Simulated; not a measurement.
# Fe4B2, PBE: a self-consistent calculation at fixed positions

Program: an electronic-structure code (development build), plane waves with its own PAW datasets. The cell matches entry 1010474 of the Crystallography Open Database, at 1.043 times its volume per atom.

## Input

Lengths are in Å, energies in eV and positions fractional. Keys for the starting density, mixing and convergence are left out.

```yaml
crystal:
  lattice:
    - [-2.58563582, 2.58563582, 2.15004822]
    - [2.58563582, -2.58563582, 2.15004822]
    - [2.58563582, 2.58563582, -2.15004822]
  atoms:
    - { symbol: Fe, position: [0.417, 0.417, 0.334], spin: 4, spin_axis: [1.0, 0.0, 0.0] }
    - { symbol: Fe, position: [0.583, 0.917, 0.0], spin: 4, spin_axis: [-0.5, 0.86602, 0.0] }
    - { symbol: Fe, position: [0.083, 0.083, 0.666], spin: 4, spin_axis: [-0.49999, -0.86603, 0.0] }
    - { symbol: Fe, position: [0.917, 0.583, 0.0], spin: 4, spin_axis: [1.0, 1.0e-05, 0.0] }
    - { symbol: B, position: [0.0, 0.5, 0.5] }
    - { symbol: B, position: [0.5, 0.0, 0.5] }
kpoints:
  mp_grid: { grid: [5, 5, 5], shift: [0.5, 0.5, 0.5] }
magnetization:
  noncollinear: true
  spin_orbit: false
scf:
  occupations: { method: fermi_dirac }
hamiltonian:
  pseudopotentials: { kind: paw }
  xc: pbe
basis:
  ecutwfc: 420
```

## Result

- Free energy: -18235.5689 eV per cell, -3039.2615 eV per atom (its zero depends on the PAW datasets)
- Energy extrapolated to zero smearing: -18235.4949 eV per cell
- Valence electrons: 70
- k-points at the start of the run: 39
- Spin: spinor wavefunctions
- Total spin moment of the cell: about (8.0, 0.0, 0.0) μB

Electrons near each atom are the smooth valence density's integral over a sphere (radii in Å: Fe 1.40, B 1.15). The spheres may overlap, only waves up to 11 Å⁻¹ are summed, and the values aren't ionic charges. The spin moments are the program's own, under a smooth weight round each atom that overlaps its neighbours', so an atom can show some of a neighbour's spin and they needn't add up to the total.

| Atom | Electrons | Spin moment (x, y, z), μB |
|---|---|---|
| Fe 1 | 16.16 | 2.01, -0.01, 0.00 |
| Fe 2 | 16.16 | 2.01, 0.00, 0.00 |
| Fe 3 | 16.16 | 2.01, -0.01, 0.00 |
| Fe 4 | 16.16 | 2.01, 0.00, 0.00 |
| B 5 | 3.05 | 0.07, 0.00, 0.00 |
| B 6 | 3.05 | 0.07, 0.00, 0.00 |

Long-wave Fourier components of the smooth valence density, as its integral over the cell times exp(-iG·r), in electrons:

| h k l | d, Å | Re | Im |
|---|---|---|---|
| 0 0 1 | 3.657 | 9.05 | 0.00 |
| 1 -1 0 | 3.657 | 9.05 | 0.00 |
| 1 -1 1 | 2.586 | -18.9 | 0.00 |
| 1 -1 -1 | 2.586 | -18.9 | 0.00 |
| 1 1 -1 | 2.150 | -34.4 | 0.00 |
| 0 1 1 | 2.037 | 0.00 | 25.4 |
| 0 1 -2 | 2.037 | 0.00 | 25.4 |
| 1 0 1 | 2.037 | 0.00 | 25.4 |
| 1 0 -2 | 2.037 | 0.00 | 25.4 |
| 1 -2 0 | 2.037 | 0.00 | 25.4 |
| 1 -2 1 | 2.037 | 0.00 | 25.4 |
| 2 -1 0 | 2.037 | 0.00 | -25.4 |
| 2 -1 -1 | 2.037 | 0.00 | -25.4 |
| 0 2 -1 | 1.853 | -8.35 | 0.00 |

This state isn't known to be the ground state.
